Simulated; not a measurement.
# As2Sn2Nb2, PBE: a self-consistent calculation at fixed positions

Program: an electronic-structure code (development build), plane waves with its own PAW datasets. The cell is a known structure type with other elements put in, then strained and with its atoms displaced. It was generated, and needn't be a real material.

## Input

Lengths are in Å, energies in eV and positions fractional. Keys for the starting density, mixing and convergence are left out.

```yaml
crystal:
  lattice:
    - [3.812214, 0.000694, -0.04448]
    - [0.000694, 3.751142, 0.095613]
    - [-0.100653, 0.21636, 8.562003]
  atoms:
    - { symbol: As, position: [0.246801, 0.226594, 0.608683] }
    - { symbol: As, position: [0.758492, 0.741255, 0.382939] }
    - { symbol: Sn, position: [0.748691, 0.245095, 0.000275] }
    - { symbol: Sn, position: [0.26729, 0.755279, 0.001806] }
    - { symbol: Nb, position: [0.261707, 0.249288, 0.255085] }
    - { symbol: Nb, position: [0.769716, 0.73939, 0.740497] }
kpoints:
  mp_grid: { grid: [5, 5, 2], shift: [0.5, 0.0, 0.5] }
magnetization:
  spin_polarized: false
scf:
  occupations: { method: fermi_dirac }
  lower_state_search: "off"
hamiltonian:
  pseudopotentials: { kind: paw }
  xc: pbe
basis:
  ecutwfc: 420
```

## Result

- Free energy: -30865.1548 eV per cell, -5144.1925 eV per atom (its zero depends on the PAW datasets)
- Energy extrapolated to zero smearing: -30865.1219 eV per cell
- Valence electrons: 84
- k-points at the start of the run: 25
- Spin: not polarised

Electrons near each atom are the smooth valence density's integral over a sphere (radii in Å: As 1.40, Sn 1.40, Nb 1.40). The spheres may overlap, only waves up to 11 Å⁻¹ are summed, and the values aren't ionic charges.

| Atom | Electrons |
|---|---|
| As 1 | 13.92 |
| As 2 | 13.93 |
| Sn 3 | 12.74 |
| Sn 4 | 12.74 |
| Nb 5 | 11.21 |
| Nb 6 | 11.17 |

Long-wave Fourier components of the smooth valence density, as its integral over the cell times exp(-iG·r), in electrons:

| h k l | d, Å | Re | Im |
|---|---|---|---|
| 0 0 1 | 8.552 | 3.24 | -0.75 |
| 0 0 2 | 4.276 | 6.21 | -0.59 |
| 1 0 0 | 3.811 | 0.14 | -0.01 |
| 0 1 0 | 3.748 | 1.13 | 0.08 |
| 1 0 -1 | 3.512 | -0.27 | -1.10 |
| 0 1 1 | 3.498 | -1.58 | 0.94 |
| 1 0 1 | 3.451 | -3.03 | 1.52 |
| 0 1 -1 | 3.370 | 0.93 | -0.78 |
| 0 1 2 | 2.892 | -16.8 | -2.85 |
| 1 0 -2 | 2.879 | 17.2 | -1.12 |
| 0 0 3 | 2.851 | 27.3 | 0.57 |
| 1 0 2 | 2.813 | -19.2 | -0.66 |
| 0 1 -2 | 2.750 | 18.4 | 0.93 |
| 1 1 0 | 2.674 | -15.4 | -1.55 |

This state isn't known to be the ground state.
